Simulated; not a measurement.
# CsZn4As3, PBEsol: a self-consistent calculation at fixed positions

Program: an electronic-structure code (development build), plane waves with its own PAW datasets. The cell is strained, with displaced atoms. It was generated, and needn't be a real material.

## Input

Lengths are in Å, energies in eV and positions fractional. Keys for the starting density, mixing and convergence are left out.

```yaml
crystal:
  lattice:
    - [4.153079, -0.010839, 0.019079]
    - [-0.010839, 4.088639, -0.006247]
    - [0.048262, -0.015803, 10.500014]
  atoms:
    - { symbol: Cs, position: [0.989974, 0.99525, 0.50013] }
    - { symbol: Zn, position: [0.994328, 0.493336, 0.149559] }
    - { symbol: Zn, position: [0.501171, 0.004535, 0.153744] }
    - { symbol: Zn, position: [0.012556, 0.518936, 0.843984] }
    - { symbol: Zn, position: [0.514916, 0.993851, 0.847069] }
    - { symbol: As, position: [0.491563, 0.489802, 0.283638] }
    - { symbol: As, position: [0.491954, 0.508907, 0.717618] }
    - { symbol: As, position: [0.994679, 0.992536, 0.000671] }
kpoints:
  mp_grid: { grid: [4, 5, 2], shift: [0.0, 0.5, 0.0] }
magnetization:
  spin_polarized: false
scf:
  occupations: { method: methfessel_paxton, width: 0.1377 }
  lower_state_search: "off"
hamiltonian:
  pseudopotentials: { kind: paw }
  xc: pbesol
basis:
  ecutwfc: 420
```

## Result

- Free energy: -33150.5683 eV per cell, -4143.8210 eV per atom (its zero depends on the PAW datasets)
- Energy extrapolated to zero smearing: -33150.5689 eV per cell
- Valence electrons: 102
- k-points at the start of the run: 22
- Spin: not polarised

Electrons near each atom are the smooth valence density's integral over a sphere (radii in Å: Cs 1.40, Zn 1.40, As 1.40). The spheres may overlap, only waves up to 11 Å⁻¹ are summed, and the values aren't ionic charges.

| Atom | Electrons |
|---|---|
| Cs 1 | 6.71 |
| Zn 2 | 11.32 |
| Zn 3 | 11.34 |
| Zn 4 | 11.34 |
| Zn 5 | 11.35 |
| As 6 | 14.20 |
| As 7 | 14.22 |
| As 8 | 14.34 |

Long-wave Fourier components of the smooth valence density, as its integral over the cell times exp(-iG·r), in electrons:

| h k l | d, Å | Re | Im |
|---|---|---|---|
| 0 0 1 | 10.500 | 26.9 | 0.20 |
| 0 0 2 | 5.250 | -19.3 | -0.18 |
| 1 0 0 | 4.153 | -7.27 | 0.02 |
| 0 1 0 | 4.089 | -7.19 | 1.45 |
| 1 0 1 | 3.874 | 12.2 | 0.88 |
| 1 0 -1 | 3.850 | 11.8 | 0.50 |
| 0 1 -1 | 3.814 | 15.0 | 1.15 |
| 0 1 1 | 3.806 | 8.76 | 0.62 |
| 0 0 3 | 3.500 | -15.0 | -1.21 |
| 1 0 2 | 3.272 | 34.0 | 0.95 |
| 1 0 -2 | 3.243 | 33.3 | 1.95 |
| 0 1 -2 | 3.230 | 34.5 | 0.28 |
| 0 1 2 | 3.221 | 31.7 | 0.44 |
| 1 -1 0 | 2.921 | -0.53 | 1.55 |

This state isn't known to be the ground state.
